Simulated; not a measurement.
# Zn4W4O15, RPBE: a self-consistent calculation at fixed positions

Program: an electronic-structure code (development build), plane waves with its own PAW datasets. The cell is a crystal's, with a point defect. It was generated, and needn't be a real material.

## Input

Lengths are in Å, energies in eV and positions fractional. Keys for the starting density, mixing and convergence are left out.

```yaml
crystal:
  lattice:
    - [4.903817, 0.040788, -4.863112]
    - [0.150689, 5.838097, 0.097805]
    - [4.960171, 0.206404, 5.025611]
  atoms:
    - { symbol: Zn, position: [0.13619, 0.686978, 0.371794] }
    - { symbol: Zn, position: [0.629517, 0.704733, 0.878426] }
    - { symbol: Zn, position: [0.373334, 0.320991, 0.10785] }
    - { symbol: Zn, position: [0.879744, 0.297484, 0.625614] }
    - { symbol: W, position: [0.378977, 0.185433, 0.631632], spin: 1.0 }
    - { symbol: W, position: [0.864986, 0.176911, 0.118826], spin: 1.0 }
    - { symbol: W, position: [0.13606, 0.801205, 0.87966], spin: 1.0 }
    - { symbol: W, position: [0.630672, 0.801232, 0.377965], spin: 1.0 }
    - { symbol: O, position: [0.429005, 0.384147, 0.833355] }
    - { symbol: O, position: [0.918652, 0.386443, 0.328838] }
    - { symbol: O, position: [0.329019, 0.371062, 0.416656] }
    - { symbol: O, position: [0.803153, 0.38234, 0.920795] }
    - { symbol: O, position: [0.063686, 0.62316, 0.665299] }
    - { symbol: O, position: [0.581035, 0.611089, 0.179023] }
    - { symbol: O, position: [0.180499, 0.631669, 0.094616] }
    - { symbol: O, position: [0.690842, 0.626109, 0.584083] }
    - { symbol: O, position: [0.394931, 0.888698, 0.822955] }
    - { symbol: O, position: [0.887377, 0.876669, 0.337474] }
    - { symbol: O, position: [0.359854, 0.902477, 0.406994] }
    - { symbol: O, position: [0.852803, 0.893402, 0.933718] }
    - { symbol: O, position: [0.609683, 0.09276, 0.181013] }
    - { symbol: O, position: [0.132326, 0.098805, 0.069203] }
    - { symbol: O, position: [0.65048, 0.100777, 0.569583] }
kpoints:
  mp_grid: { grid: [3, 3, 3], shift: [0.5, 0.0, 0.0] }
magnetization:
  spin_polarized: true
scf:
  occupations: { method: cold, width: 0.0141 }
hamiltonian:
  pseudopotentials: { kind: paw }
  xc: rpbe
basis:
  ecutwfc: 420
```

## Result

- Free energy: -63427.6468 eV per cell, -2757.7238 eV per atom (its zero depends on the PAW datasets)
- Energy extrapolated to zero smearing: -63427.6468 eV per cell
- Valence electrons: 194
- k-points at the start of the run: 14
- Spin: collinear, with every site's spin moment under 0.01 μB

Electrons near each atom are the smooth valence density's integral over a sphere (radii in Å: Zn 1.40, W 1.40, O 0.95). The spheres may overlap, only waves up to 11 Å⁻¹ are summed, and the values aren't ionic charges.

| Atom | Electrons |
|---|---|
| Zn 1 | 11.38 |
| Zn 2 | 11.43 |
| Zn 3 | 11.22 |
| Zn 4 | 11.06 |
| W 5 | 12.69 |
| W 6 | 13.04 |
| W 7 | 12.94 |
| W 8 | 13.42 |
| O 9 | 5.67 |
| O 10 | 5.60 |
| O 11 | 5.69 |
| O 12 | 5.72 |
| O 13 | 5.62 |
| O 14 | 5.69 |
| O 15 | 5.78 |
| O 16 | 5.77 |
| O 17 | 5.79 |
| O 18 | 5.80 |
| O 19 | 5.70 |
| O 20 | 5.71 |
| O 21 | 5.79 |
| O 22 | 5.72 |
| O 23 | 5.69 |

Long-wave Fourier components of the smooth valence density, as its integral over the cell times exp(-iG·r), in electrons:

| h k l | d, Å | Re | Im |
|---|---|---|---|
| 0 0 1 | 7.052 | 3.78 | -5.41 |
| 1 0 0 | 6.906 | -5.72 | 5.69 |
| 0 1 0 | 5.830 | 0.47 | 6.11 |
| 1 0 -1 | 4.941 | 3.09 | 1.15 |
| 1 0 1 | 4.927 | 5.44 | -6.21 |
| 0 1 1 | 4.630 | 1.64 | -3.96 |
| 1 1 0 | 4.483 | -0.72 | 6.87 |
| 1 -1 0 | 4.428 | -4.99 | 0.90 |
| 0 1 -1 | 4.368 | 2.18 | 0.80 |
| 1 1 1 | 3.860 | 32.4 | -3.52 |
| 1 -1 -1 | 3.832 | -0.59 | 4.07 |
| 1 1 -1 | 3.711 | 9.76 | 1.30 |
| 1 -1 1 | 3.673 | 34.6 | -3.34 |
| 0 0 2 | 3.526 | 4.46 | 5.10 |

This state isn't known to be the ground state.
